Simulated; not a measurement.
# In2H6, PBE: a self-consistent calculation at fixed positions

Program: an electronic-structure code (development build), plane waves with its own PAW datasets. The cell is a known structure type with other elements put in, then strained and with its atoms displaced. It was generated, and needn't be a real material.

## Input

Lengths are in Å, energies in eV and positions fractional. Keys for the starting density, mixing and convergence are left out.

```yaml
crystal:
  lattice:
    - [4.767674, -0.042378, -5.9e-05]
    - [-2.420537, 4.227323, -0.074425]
    - [-2.396122, 1.347078, 4.473085]
  atoms:
    - { symbol: In, position: [0.01464, 0.000356, 0.009305] }
    - { symbol: In, position: [0.505174, 0.509522, 0.497402] }
    - { symbol: H, position: [0.859874, 0.770128, 0.748507] }
    - { symbol: H, position: [0.255665, 0.360974, 0.760612] }
    - { symbol: H, position: [0.647007, 0.137985, 0.74841] }
    - { symbol: H, position: [0.13762, 0.235515, 0.255772] }
    - { symbol: H, position: [0.769414, 0.642045, 0.255479] }
    - { symbol: H, position: [0.364899, 0.861965, 0.253447] }
kpoints:
  mp_grid: { grid: [5, 5, 4], shift: [0.5, 0.0, 0.0] }
magnetization:
  spin_polarized: false
scf:
  occupations: { method: fermi_dirac }
  lower_state_search: "off"
hamiltonian:
  pseudopotentials: { kind: paw }
  xc: pbe
basis:
  ecutwfc: 420
```

## Result

- Free energy: -11287.8360 eV per cell, -1410.9795 eV per atom (its zero depends on the PAW datasets)
- Energy extrapolated to zero smearing: -11287.8219 eV per cell
- Valence electrons: 32
- k-points at the start of the run: 51
- Spin: not polarised

Electrons near each atom are the smooth valence density's integral over a sphere (radii in Å: In 1.40, H 0.66). The spheres may overlap, only waves up to 11 Å⁻¹ are summed, and the values aren't ionic charges.

| Atom | Electrons |
|---|---|
| In 1 | 11.73 |
| In 2 | 11.61 |
| H 3 | 0.71 |
| H 4 | 0.69 |
| H 5 | 0.67 |
| H 6 | 0.70 |
| H 7 | 0.69 |
| H 8 | 0.70 |

Long-wave Fourier components of the smooth valence density, as its integral over the cell times exp(-iG·r), in electrons:

| h k l | d, Å | Re | Im |
|---|---|---|---|
| 0 0 1 | 4.496 | -0.05 | -0.71 |
| 0 1 0 | 4.053 | 0.23 | 0.53 |
| 1 -1 -1 | 3.973 | 0.24 | -0.44 |
| 1 0 0 | 3.918 | 0.05 | -0.49 |
| 1 -1 0 | 3.579 | 18.1 | -0.53 |
| 1 0 -1 | 3.541 | 17.9 | -0.67 |
| 0 1 1 | 3.513 | 17.8 | -0.91 |
| 0 1 -1 | 2.676 | 12.7 | -0.19 |
| 1 -1 -2 | 2.603 | 12.4 | 0.03 |
| 1 0 1 | 2.586 | 12.2 | -1.20 |
| 1 -2 -1 | 2.435 | 10.4 | 0.22 |
| 1 1 0 | 2.398 | 10.4 | -1.05 |
| 2 -1 -1 | 2.384 | 10.5 | -0.70 |
| 1 -1 1 | 2.284 | -0.19 | -1.00 |

This state isn't known to be the ground state.
